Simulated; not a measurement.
# ScCo2As2O8, PBE: a self-consistent calculation at fixed positions

Program: an electronic-structure code (development build), plane waves with its own PAW datasets. The cell is disordered. It was generated, and needn't be a real material.

## Input

Lengths are in Å, energies in eV and positions fractional. Keys for the starting density, mixing and convergence are left out.

```yaml
crystal:
  lattice:
    - [5.368895, -0.185678, 0.45219]
    - [-0.149485, 4.845833, 1.468752]
    - [0.6791, 0.344526, 6.601855]
  atoms:
    - { symbol: Sc, position: [0.558538, 0.194064, 0.763613] }
    - { symbol: Co, position: [0.036147, 0.468274, 0.415986] }
    - { symbol: Co, position: [0.131193, 0.040835, 0.224412] }
    - { symbol: As, position: [0.049498, 0.38996, 0.838083] }
    - { symbol: As, position: [0.418917, 0.79591, 0.543462] }
    - { symbol: O, position: [0.830956, 0.360572, 0.169997] }
    - { symbol: O, position: [0.410331, 0.266288, 0.35804] }
    - { symbol: O, position: [0.8774, 0.742477, 0.939234] }
    - { symbol: O, position: [0.269479, 0.612168, 0.007752] }
    - { symbol: O, position: [0.64082, 0.588454, 0.298595] }
    - { symbol: O, position: [0.128317, 0.060781, 0.670372] }
    - { symbol: O, position: [0.576569, 0.96698, 0.177394] }
    - { symbol: O, position: [0.945145, 0.788155, 0.60082] }
kpoints:
  mp_grid: { grid: [4, 4, 3], shift: [0.5, 0.5, 0.5] }
magnetization:
  spin_polarized: false
scf:
  occupations: { method: fermi_dirac }
  lower_state_search: "off"
hamiltonian:
  pseudopotentials: { kind: paw }
  xc: pbe
basis:
  ecutwfc: 420
```

## Result

- Free energy: -26611.1200 eV per cell, -2047.0092 eV per atom (its zero depends on the PAW datasets)
- Energy extrapolated to zero smearing: -26610.8247 eV per cell
- Valence electrons: 123
- k-points at the start of the run: 24
- Spin: not polarised

Electrons near each atom are the smooth valence density's integral over a sphere (radii in Å: Sc 1.40, Co 1.39, As 1.40, O 0.95). The spheres may overlap, only waves up to 11 Å⁻¹ are summed, and the values aren't ionic charges.

| Atom | Electrons |
|---|---|
| Sc 1 | 9.15 |
| Co 2 | 16.08 |
| Co 3 | 15.99 |
| As 4 | 13.88 |
| As 5 | 13.68 |
| O 6 | 5.32 |
| O 7 | 5.34 |
| O 8 | 5.27 |
| O 9 | 5.31 |
| O 10 | 5.28 |
| O 11 | 5.40 |
| O 12 | 5.33 |
| O 13 | 5.37 |

Long-wave Fourier components of the smooth valence density, as its integral over the cell times exp(-iG·r), in electrons:

| h k l | d, Å | Re | Im |
|---|---|---|---|
| 0 0 1 | 6.125 | -12.3 | -8.74 |
| 1 0 0 | 5.269 | 19.9 | -16.8 |
| 0 1 0 | 4.746 | -4.71 | -3.98 |
| 0 1 1 | 4.607 | 0.24 | -10.9 |
| 1 0 1 | 4.482 | 3.04 | 6.01 |
| 1 -1 0 | 3.731 | -13.0 | 1.41 |
| 1 0 -1 | 3.638 | 6.05 | 8.03 |
| 1 1 1 | 3.562 | -11.0 | 4.26 |
| 1 -1 -1 | 3.381 | 11.2 | 8.63 |
| 1 1 0 | 3.352 | -17.4 | -15.5 |
| 0 1 -1 | 3.245 | 3.19 | -3.73 |
| 0 1 2 | 3.114 | -3.75 | -3.06 |
| 0 0 2 | 3.063 | -10.7 | 6.07 |
| 1 -1 1 | 3.022 | -0.26 | -8.65 |

This state isn't known to be the ground state.
